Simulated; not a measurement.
# Ru3Zr3Si3, a composed functional: a self-consistent calculation at fixed positions

Program: an electronic-structure code (development build), plane waves with its own PAW datasets. The cell is disordered. It was generated, and needn't be a real material.

## Input

Lengths are in Å, energies in eV and positions fractional. Keys for the starting density, mixing and convergence are left out.

```yaml
crystal:
  lattice:
    - [5.324537, -0.02782, 0.322231]
    - [-0.120304, 5.432502, -0.577296]
    - [0.48891, 0.170839, 5.189873]
  atoms:
    - { symbol: Ru, position: [0.371432, 0.570646, 0.008742] }
    - { symbol: Ru, position: [0.899625, 0.84575, 0.835617] }
    - { symbol: Ru, position: [0.346462, 0.866916, 0.607668] }
    - { symbol: Zr, position: [0.175321, 0.203998, 0.314651] }
    - { symbol: Zr, position: [0.735627, 0.268588, 0.057891] }
    - { symbol: Zr, position: [0.678246, 0.49437, 0.557745] }
    - { symbol: Si, position: [0.70525, 0.885143, 0.298183] }
    - { symbol: Si, position: [0.077402, 0.447633, 0.742114] }
    - { symbol: Si, position: [0.06771, 0.751515, 0.305678] }
kpoints:
  mp_grid: { grid: [4, 4, 4], shift: [0.5, 0.5, 0.0] }
magnetization:
  spin_polarized: false
scf:
  occupations: { method: fermi_dirac }
  lower_state_search: "off"
hamiltonian:
  pseudopotentials: { kind: paw }
  xc: { exchange: { pbe: 0.39, rpw86: 0.61 }, correlation: lyp }
basis:
  ecutwfc: 420
```

## Result

- Free energy: -32253.0612 eV per cell, -3583.6735 eV per atom (its zero depends on the PAW datasets)
- Energy extrapolated to zero smearing: -32252.9469 eV per cell
- Valence electrons: 96
- k-points at the start of the run: 32
- Spin: not polarised

Electrons near each atom are the smooth valence density's integral over a sphere (radii in Å: Ru 1.40, Zr 1.40, Si 1.40). The spheres may overlap, only waves up to 11 Å⁻¹ are summed, and the values aren't ionic charges.

| Atom | Electrons |
|---|---|
| Ru 1 | 15.53 |
| Ru 2 | 15.39 |
| Ru 3 | 15.45 |
| Zr 4 | 10.33 |
| Zr 5 | 10.52 |
| Zr 6 | 10.50 |
| Si 7 | 4.13 |
| Si 8 | 4.10 |
| Si 9 | 4.25 |

Long-wave Fourier components of the smooth valence density, as its integral over the cell times exp(-iG·r), in electrons:

| h k l | d, Å | Re | Im |
|---|---|---|---|
| 0 1 0 | 5.448 | -3.88 | 12.1 |
| 1 0 0 | 5.270 | -2.65 | -3.26 |
| 0 0 1 | 5.141 | 4.26 | 8.27 |
| 1 0 1 | 3.995 | -1.97 | 6.68 |
| 0 1 -1 | 3.878 | 10.9 | -5.35 |
| 1 -1 0 | 3.831 | 4.94 | 0.01 |
| 1 1 0 | 3.746 | 15.9 | -4.64 |
| 0 1 1 | 3.614 | -26.4 | 1.99 |
| 1 0 -1 | 3.429 | 6.51 | 4.45 |
| 1 -1 1 | 3.338 | 11.7 | 11.3 |
| 1 1 1 | 3.117 | 9.92 | 25.4 |
| 1 1 -1 | 2.946 | 14.6 | 18.9 |
| 1 -1 -1 | 2.861 | -0.28 | 12.9 |
| 0 2 0 | 2.724 | -2.78 | 10.4 |

This state isn't known to be the ground state.
